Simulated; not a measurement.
# CdBa2, a composed functional: a self-consistent calculation at fixed positions

Program: an electronic-structure code (development build), plane waves with its own PAW datasets. The cell matches entry 1542138 of the Crystallography Open Database, at 1.048 times its volume per atom.

## Input

Lengths are in Å, energies in eV and positions fractional. Keys for the starting density, mixing and convergence are left out.

```yaml
crystal:
  lattice:
    - [-2.1696095, 2.1696095, 7.71958437]
    - [2.1696095, -2.1696095, 7.71958437]
    - [2.1696095, 2.1696095, -7.71958437]
  atoms:
    - { symbol: Cd, position: [0.0, 0.0, 0.0] }
    - { symbol: Ba, position: [0.37, 0.37, 0.0] }
    - { symbol: Ba, position: [0.63, 0.63, 0.0] }
kpoints:
  mp_grid: { grid: [3, 3, 4], shift: [0, 0, 0] }
magnetization:
  spin_polarized: false
scf:
  occupations: { method: fermi_dirac, width: 0.011 }
hamiltonian:
  pseudopotentials: { kind: paw }
  xc:
    exchange: pbe
    correlation: pbe
    exx: { coeff: 0.141, omega: 0.273 }
basis:
  ecutwfc: 420
```

## Result

The hybrid ran on the mesh above. Its free energy and density were then corrected to a 4×4×6 mesh, by adding the change that a PBE run showed between the two meshes.

- Free energy: -20161.6947 eV per cell, -6720.5649 eV per atom (its zero depends on the PAW datasets)
- Valence electrons: 40
- k-points at the start of the run: 14
- Spin: not polarised

Electrons near each atom are the smooth valence density's integral over a sphere (radii in Å: Cd 1.40, Ba 1.40). The spheres may overlap, only waves up to 11 Å⁻¹ are summed, and the values aren't ionic charges.

| Atom | Electrons |
|---|---|
| Cd 1 | 18.70 |
| Ba 2 | 7.33 |
| Ba 3 | 7.33 |

Long-wave Fourier components of the smooth valence density, as its integral over the cell times exp(-iG·r), in electrons:

| h k l | d, Å | Re | Im |
|---|---|---|---|
| 1 1 -1 | 7.720 | 17.7 | 0.00 |
| 0 1 0 | 4.177 | 8.78 | 0.00 |
| 0 1 -1 | 4.177 | 8.77 | 0.00 |
| 1 0 0 | 4.177 | 8.78 | 0.00 |
| 1 0 -1 | 4.177 | 8.77 | 0.00 |
| 2 2 -2 | 3.860 | 5.77 | 0.00 |
| 1 2 -1 | 3.317 | 20.4 | 0.00 |
| 1 2 -2 | 3.317 | 20.4 | 0.00 |
| 2 1 -2 | 3.317 | 20.4 | 0.00 |
| 2 1 -1 | 3.317 | 20.4 | 0.00 |
| 0 0 1 | 3.068 | 20.8 | 0.00 |
| 1 -1 0 | 3.068 | 20.7 | 0.00 |
| 0 2 -1 | 2.851 | 12.4 | 0.00 |
| 1 1 0 | 2.851 | 12.4 | 0.00 |

This state isn't known to be the ground state.
